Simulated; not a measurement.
# Ni2Nd4O8, a composed functional: a self-consistent calculation at fixed positions

Program: an electronic-structure code (development build), plane waves with its own PAW datasets. The cell matches entry 1006025 of the Crystallography Open Database, at 1.012 times its volume per atom.

## Input

Lengths are in Å, energies in eV and positions fractional. Keys for the starting density, mixing and convergence are left out.

```yaml
crystal:
  lattice:
    - [-5.409414, 0.0, 0.0]
    - [0.0, -5.610926, 0.0]
    - [2.704707, 0.0, 6.092067]
  atoms:
    - { symbol: Ni, position: [0.0, 0.0, 0.0] }
    - { symbol: Ni, position: [0.5, 0.5, 0.0] }
    - { symbol: Nd, position: [0.3632, 0.015, 0.7264] }
    - { symbol: Nd, position: [0.8632, 0.485, 0.7264] }
    - { symbol: Nd, position: [0.6368, 0.985, 0.2736] }
    - { symbol: Nd, position: [0.1368, 0.515, 0.2736] }
    - { symbol: O, position: [0.7321, 0.75, 0.9642] }
    - { symbol: O, position: [0.7679, 0.25, 0.0358] }
    - { symbol: O, position: [0.2679, 0.25, 0.0358] }
    - { symbol: O, position: [0.2321, 0.75, 0.9642] }
    - { symbol: O, position: [0.1794, 0.937, 0.3588] }
    - { symbol: O, position: [0.6794, 0.563, 0.3588] }
    - { symbol: O, position: [0.8206, 0.063, 0.6412] }
    - { symbol: O, position: [0.3206, 0.437, 0.6412] }
kpoints:
  mp_grid: { grid: [4, 3, 3], shift: [0.0, 0.0, 0.5] }
magnetization:
  spin_polarized: false
scf:
  occupations: { method: gaussian, width: 0.1856 }
  lower_state_search: "off"
hamiltonian:
  pseudopotentials: { kind: paw }
  xc: { exchange: { rpbe: 0.65, pbe: 0.35 }, correlation: lyp }
basis:
  ecutwfc: 420
```

## Result

- Free energy: -45574.4807 eV per cell, -3255.3200 eV per atom (its zero depends on the PAW datasets)
- Energy extrapolated to zero smearing: -45573.9470 eV per cell
- Valence electrons: 140
- k-points at the start of the run: 14
- Spin: not polarised

Electrons near each atom are the smooth valence density's integral over a sphere (radii in Å: Ni 1.38, Nd 1.40, O 0.95). The spheres may overlap, only waves up to 11 Å⁻¹ are summed, and the values aren't ionic charges.

| Atom | Electrons |
|---|---|
| Ni 1 | 18.14 |
| Ni 2 | 18.14 |
| Nd 3 | 11.55 |
| Nd 4 | 11.55 |
| Nd 5 | 11.55 |
| Nd 6 | 11.55 |
| O 7 | 5.72 |
| O 8 | 5.72 |
| O 9 | 5.72 |
| O 10 | 5.72 |
| O 11 | 5.64 |
| O 12 | 5.64 |
| O 13 | 5.64 |
| O 14 | 5.64 |

Long-wave Fourier components of the smooth valence density, as its integral over the cell times exp(-iG·r), in electrons:

| h k l | d, Å | Re | Im |
|---|---|---|---|
| 0 0 1 | 6.092 | 34.3 | 0.00 |
| 0 1 1 | 4.127 | 4.99 | 0.00 |
| 0 1 -1 | 4.127 | -4.99 | 0.00 |
| 1 1 0 | 3.709 | 16.1 | 0.00 |
| 1 1 -1 | 3.709 | 16.1 | 0.00 |
| 1 -1 0 | 3.709 | 16.1 | 0.00 |
| 1 -1 -1 | 3.709 | 16.1 | 0.00 |
| 0 0 2 | 3.046 | 14.4 | 0.00 |
| 1 1 1 | 2.811 | 30.9 | 0.00 |
| 1 1 -2 | 2.811 | 30.9 | 0.00 |
| 1 -1 1 | 2.811 | 30.9 | 0.00 |
| 1 -1 -2 | 2.811 | 30.9 | 0.00 |
| 0 2 0 | 2.805 | 44.9 | 0.00 |
| 2 0 -1 | 2.705 | 48.8 | 0.00 |

This state isn't known to be the ground state.
